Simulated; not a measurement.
# EuPtGe3, a composed functional: a self-consistent calculation at fixed positions

Program: an electronic-structure code (development build), plane waves with its own PAW datasets. The cell matches entry 8102937 of the Crystallography Open Database, at 0.977 times its volume per atom.

## Input

Lengths are in Å, energies in eV and positions fractional. Keys for the starting density, mixing and convergence are left out.

```yaml
crystal:
  lattice:
    - [-2.21452163, 2.21452163, 4.99263413]
    - [2.21452163, -2.21452163, 4.99263413]
    - [2.21452163, 2.21452163, -4.99263413]
  atoms:
    - { symbol: Eu, position: [0.0, 0.0, 0.0], spin: 7.0 }
    - { symbol: Pt, position: [0.64751, 0.64751, 0.0], spin: 0.0 }
    - { symbol: Ge, position: [0.4045, 0.4045, 0.0], spin: 0.0 }
    - { symbol: Ge, position: [0.75688, 0.25688, 0.5], spin: 0.0 }
    - { symbol: Ge, position: [0.25688, 0.75688, 0.5], spin: 0.0 }
kpoints:
  mp_grid: { grid: [3, 3, 4], shift: [0, 0, 0] }
magnetization:
  spin_polarized: true
scf:
  occupations: { method: fermi_dirac }
hamiltonian:
  pseudopotentials: { kind: paw }
  xc:
    exchange: pbe
    correlation: pbe
    exx: { coeff: 0.224, omega: 0.164 }
basis:
  ecutwfc: 420
```

## Result

The hybrid ran on the mesh above. Its free energy and density were then corrected to a 5×5×6 mesh, by adding the change that a PBE run showed between the two meshes.

- Free energy: -34184.1438 eV per cell, -6836.8288 eV per atom (its zero depends on the PAW datasets)
- Valence electrons: 77
- k-points at the start of the run: 14
- Spin: collinear
- Total spin moment of the cell: about 6.9 μB

Electrons near each atom are the smooth valence density's integral over a sphere (radii in Å: Eu 1.40, Pt 1.40, Ge 1.40). The spheres may overlap, only waves up to 11 Å⁻¹ are summed, and the values aren't ionic charges. The spin moments are the program's own, from other spheres that don't overlap.

| Atom | Electrons | Spin moment, μB |
|---|---|---|
| Eu 1 | 14.88 | 6.89 |
| Pt 2 | 17.26 | -0.02 |
| Ge 3 | 13.10 | -0.01 |
| Ge 4 | 13.13 | -0.01 |
| Ge 5 | 13.13 | -0.01 |

Long-wave Fourier components of the smooth valence density, as its integral over the cell times exp(-iG·r), in electrons:

| h k l | d, Å | Re | Im |
|---|---|---|---|
| 1 1 -1 | 4.993 | -10.2 | -1.05 |
| 1 0 -1 | 4.049 | -5.27 | 4.54 |
| 0 1 0 | 4.049 | -5.26 | 4.54 |
| 0 1 -1 | 4.049 | -5.27 | 4.54 |
| 1 0 0 | 4.049 | -5.26 | 4.54 |
| 1 -1 0 | 3.132 | 11.5 | 0.00 |
| 0 0 1 | 3.132 | 11.5 | 0.00 |
| 1 2 -2 | 2.661 | 19.8 | -5.38 |
| 1 2 -1 | 2.661 | 19.8 | -5.38 |
| 2 1 -2 | 2.661 | 19.8 | -5.38 |
| 2 1 -1 | 2.661 | 19.8 | -5.38 |
| 2 0 -1 | 2.653 | 27.1 | -2.36 |
| 0 2 -1 | 2.653 | 27.1 | -2.36 |
| 1 1 0 | 2.653 | 27.1 | -2.37 |

This state isn't known to be the ground state.
